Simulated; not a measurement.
# SrGaHSi, a composed functional: a self-consistent calculation at fixed positions

Program: an electronic-structure code (development build), plane waves with its own PAW datasets. The cell is strained, with displaced atoms. It was generated, and needn't be a real material.

## Input

Lengths are in Å, energies in eV and positions fractional. Keys for the starting density, mixing and convergence are left out.

```yaml
crystal:
  lattice:
    - [2.110793, 3.7046, -0.028093]
    - [-2.11702, 3.708195, -0.061133]
    - [0.039465, -0.061532, 5.047247]
  atoms:
    - { symbol: Sr, position: [0.003212, 0.004344, 0.986158] }
    - { symbol: Ga, position: [0.680416, 0.651689, 0.546297] }
    - { symbol: H, position: [0.670292, 0.641338, 0.8996] }
    - { symbol: Si, position: [0.317741, 0.340508, 0.441233] }
kpoints:
  mp_grid: { grid: [3, 3, 2], shift: [0, 0, 0] }
magnetization:
  spin_polarized: false
scf:
  occupations: { method: fermi_dirac }
hamiltonian:
  pseudopotentials: { kind: paw }
  xc:
    exchange: pbe
    correlation: pbe
    exx: { coeff: 0.321, omega: 0.128 }
basis:
  ecutwfc: 420
```

## Result

The hybrid ran on the mesh above. Its free energy and density were then corrected to a 5×5×4 mesh, by adding the change that a PBE run showed between the two meshes.

- Free energy: -7985.3109 eV per cell, -1996.3277 eV per atom (its zero depends on the PAW datasets)
- Valence electrons: 28
- k-points at the start of the run: 10
- Spin: not polarised

Electrons near each atom are the smooth valence density's integral over a sphere (radii in Å: Sr 1.40, Ga 1.40, H 0.66, Si 1.40). The spheres may overlap, only waves up to 11 Å⁻¹ are summed, and the values aren't ionic charges.

| Atom | Electrons |
|---|---|
| Sr 1 | 8.00 |
| Ga 2 | 12.16 |
| H 3 | 0.68 |
| Si 4 | 3.28 |

Long-wave Fourier components of the smooth valence density, as its integral over the cell times exp(-iG·r), in electrons:

| h k l | d, Å | Re | Im |
|---|---|---|---|
| 0 0 1 | 5.046 | -5.27 | 3.39 |
| 1 1 0 | 3.706 | -0.61 | -8.25 |
| 0 1 0 | 3.674 | -1.65 | 7.12 |
| 1 0 0 | 3.670 | 0.24 | 8.02 |
| 1 1 -1 | 3.022 | 6.21 | 6.77 |
| 0 1 -1 | 3.007 | 12.6 | -4.76 |
| 1 0 1 | 2.970 | 5.21 | -7.26 |
| 1 0 -1 | 2.966 | 11.4 | -5.79 |
| 1 1 1 | 2.953 | 12.0 | 5.14 |
| 0 1 1 | 2.935 | 6.80 | -7.07 |
| 0 0 2 | 2.523 | 11.0 | -2.97 |
| 1 2 0 | 2.134 | 10.5 | 0.70 |
| 2 1 0 | 2.132 | 10.5 | -0.68 |
| 1 -1 0 | 2.114 | 10.3 | -1.36 |

This state isn't known to be the ground state.
